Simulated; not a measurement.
# Bi2Sb2O2, PBE: a self-consistent calculation at fixed positions

Program: an electronic-structure code (development build), plane waves with its own PAW datasets. The cell is a known structure type with other elements put in, at an estimated volume. It was generated, and needn't be a real material.

## Input

Lengths are in Å, energies in eV and positions fractional. Keys for the starting density, mixing and convergence are left out.

```yaml
crystal:
  lattice:
    - [4.217967, 0.0, 0.0]
    - [0.0, 4.217967, 0.0]
    - [0.0, 0.0, 7.000747]
  atoms:
    - { symbol: Bi, position: [0.0, 0.5, 0.2077] }
    - { symbol: Bi, position: [0.5, 0.0, 0.7923] }
    - { symbol: Sb, position: [0.0, 0.5, 0.6524] }
    - { symbol: Sb, position: [0.5, 0.0, 0.3476] }
    - { symbol: O, position: [0.0, 0.0, 0.0] }
    - { symbol: O, position: [0.5, 0.5, 0.0] }
kpoints:
  mp_grid: { grid: [4, 4, 3], shift: [0.5, 0.5, 0.5] }
magnetization:
  spin_polarized: false
scf:
  occupations: { method: fermi_dirac }
  lower_state_search: "off"
hamiltonian:
  pseudopotentials: { kind: paw }
  xc: pbe
basis:
  ecutwfc: 420
```

## Result

- Free energy: -38892.2284 eV per cell, -6482.0381 eV per atom (its zero depends on the PAW datasets)
- Energy extrapolated to zero smearing: -38892.1280 eV per cell
- Valence electrons: 72
- k-points at the start of the run: 6
- Spin: not polarised

Electrons near each atom are the smooth valence density's integral over a sphere (radii in Å: Bi 1.40, Sb 1.40, O 0.95). The spheres may overlap, only waves up to 11 Å⁻¹ are summed, and the values aren't ionic charges.

| Atom | Electrons |
|---|---|
| Bi 1 | 12.65 |
| Bi 2 | 12.65 |
| Sb 3 | 13.01 |
| Sb 4 | 13.01 |
| O 5 | 5.47 |
| O 6 | 5.47 |

Long-wave Fourier components of the smooth valence density, as its integral over the cell times exp(-iG·r), in electrons:

| h k l | d, Å | Re | Im |
|---|---|---|---|
| 0 0 1 | 7.001 | 2.96 | 0.00 |
| 0 1 1 | 3.613 | 0.00 | 1.42 |
| 0 1 -1 | 3.613 | 0.00 | -1.42 |
| 1 0 1 | 3.613 | 0.00 | -1.42 |
| 1 0 -1 | 3.613 | 0.00 | 1.42 |
| 0 0 2 | 3.500 | -12.6 | 0.00 |
| 1 1 0 | 2.983 | -24.1 | 0.00 |
| 1 -1 0 | 2.983 | -24.1 | 0.00 |
| 1 1 1 | 2.744 | 14.1 | 0.00 |
| 1 1 -1 | 2.744 | 14.1 | 0.00 |
| 1 -1 1 | 2.744 | 14.1 | 0.00 |
| 1 -1 -1 | 2.744 | 14.1 | 0.00 |
| 0 1 2 | 2.694 | 0.00 | 22.1 |
| 0 1 -2 | 2.694 | 0.00 | -22.1 |

This state isn't known to be the ground state.
